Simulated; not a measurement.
# Hf2Pt, LDA: a self-consistent calculation at fixed positions

Program: an electronic-structure code (development build), plane waves with its own PAW datasets. The cell is a known structure type with other elements put in, then strained and with its atoms displaced. It was generated, and needn't be a real material.

## Input

Lengths are in Å, energies in eV and positions fractional. Keys for the starting density, mixing and convergence are left out.

```yaml
crystal:
  lattice:
    - [0.016331, 3.158648, -0.017933]
    - [3.093603, 0.016331, -0.115621]
    - [1.762627, 1.619698, -5.614107]
  atoms:
    - { symbol: Hf, position: [0.306374, 0.334262, 0.311399] }
    - { symbol: Hf, position: [0.701367, 0.642967, 0.658923] }
    - { symbol: Pt, position: [0.99659, 0.050586, 0.997273] }
kpoints:
  mp_grid: { grid: [6, 6, 3], shift: [0.0, 0.5, 0.0] }
magnetization:
  spin_polarized: false
scf:
  occupations: { method: fermi_dirac }
  lower_state_search: "off"
hamiltonian:
  pseudopotentials: { kind: paw }
  xc: lda
basis:
  ecutwfc: 420
```

## Result

- Free energy: -43200.4634 eV per cell, -14400.1545 eV per atom (its zero depends on the PAW datasets)
- Energy extrapolated to zero smearing: -43200.4327 eV per cell
- Valence electrons: 70
- k-points at the start of the run: 54
- Spin: not polarised

Electrons near each atom are the smooth valence density's integral over a sphere (radii in Å: Hf 1.40, Pt 1.40). The spheres may overlap, only waves up to 11 Å⁻¹ are summed, and the values aren't ionic charges.

| Atom | Electrons |
|---|---|
| Hf 1 | 24.29 |
| Hf 2 | 24.27 |
| Pt 3 | 17.18 |

Long-wave Fourier components of the smooth valence density, as its integral over the cell times exp(-iG·r), in electrons:

| h k l | d, Å | Re | Im |
|---|---|---|---|
| 0 0 1 | 5.535 | -5.55 | -1.70 |
| 1 0 1 | 3.046 | -13.2 | -1.25 |
| 0 1 1 | 3.033 | -5.79 | -5.99 |
| 1 0 0 | 3.029 | -0.36 | 0.51 |
| 0 1 0 | 2.918 | -9.21 | -4.74 |
| 0 0 2 | 2.768 | -8.50 | -3.16 |
| 0 1 2 | 2.460 | 37.3 | 5.19 |
| 1 0 2 | 2.413 | 36.3 | 5.04 |
| 1 0 -1 | 2.387 | 36.9 | -3.34 |
| 0 1 -1 | 2.285 | 35.1 | -3.19 |
| 1 1 1 | 2.219 | 33.7 | 1.67 |
| 1 -1 0 | 2.197 | 32.7 | 0.00 |
| 1 1 2 | 2.104 | -1.09 | -3.63 |
| 1 -1 -1 | 2.075 | -10.5 | 5.37 |

This state isn't known to be the ground state.
